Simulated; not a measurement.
# Pb4Y2, PBE: a self-consistent calculation at fixed positions

Program: an electronic-structure code (development build), plane waves with its own PAW datasets. The cell is strained, with displaced atoms. It was generated, and needn't be a real material.

## Input

Lengths are in Å, energies in eV and positions fractional. Keys for the starting density, mixing and convergence are left out.

```yaml
crystal:
  lattice:
    - [4.608281, -0.116223, -0.109439]
    - [2.514364, -8.315826, 0.003182]
    - [0.107033, 0.031308, -4.521339]
  atoms:
    - { symbol: Pb, position: [0.42497, 0.153391, 0.763563] }
    - { symbol: Pb, position: [0.544086, 0.836101, 0.27354] }
    - { symbol: "Y", position: [0.074435, 0.808193, 0.76541] }
    - { symbol: "Y", position: [0.87937, 0.175171, 0.233694] }
    - { symbol: Pb, position: [0.760729, 0.525765, 0.743462] }
    - { symbol: Pb, position: [0.258295, 0.492553, 0.28535] }
kpoints:
  mp_grid: { grid: [4, 3, 4], shift: [0.5, 0.5, 0.0] }
magnetization:
  spin_polarized: false
scf:
  occupations: { method: fermi_dirac }
  lower_state_search: "off"
hamiltonian:
  pseudopotentials: { kind: paw }
  xc: pbe
basis:
  ecutwfc: 420
```

## Result

- Free energy: -55324.8859 eV per cell, -9220.8143 eV per atom (its zero depends on the PAW datasets)
- Energy extrapolated to zero smearing: -55324.8181 eV per cell
- Valence electrons: 78
- k-points at the start of the run: 24
- Spin: not polarised

Electrons near each atom are the smooth valence density's integral over a sphere (radii in Å: Pb 1.40, Y 1.40). The spheres may overlap, only waves up to 11 Å⁻¹ are summed, and the values aren't ionic charges.

| Atom | Electrons |
|---|---|
| Pb 1 | 12.11 |
| Pb 2 | 12.12 |
| Y 3 | 8.86 |
| Y 4 | 8.82 |
| Pb 5 | 12.08 |
| Pb 6 | 12.07 |

Long-wave Fourier components of the smooth valence density, as its integral over the cell times exp(-iG·r), in electrons:

| h k l | d, Å | Re | Im |
|---|---|---|---|
| 0 1 0 | 8.249 | -3.52 | 2.32 |
| 0 0 1 | 4.517 | -1.83 | 0.35 |
| 1 1 0 | 4.491 | -6.31 | 0.65 |
| 1 0 0 | 4.373 | -6.78 | -0.12 |
| 0 2 0 | 4.125 | 1.57 | -3.71 |
| 0 1 -1 | 3.989 | 1.21 | -1.66 |
| 0 1 1 | 3.936 | 4.33 | -2.04 |
| 1 2 0 | 3.621 | 3.13 | -0.92 |
| 1 -1 0 | 3.443 | -4.04 | -0.49 |
| 1 1 1 | 3.255 | 2.09 | -4.42 |
| 1 0 1 | 3.223 | -2.16 | 3.39 |
| 1 1 -1 | 3.119 | 0.34 | 3.95 |
| 0 2 -1 | 3.070 | -11.6 | -1.65 |
| 1 0 -1 | 3.067 | 4.98 | -1.39 |

This state isn't known to be the ground state.
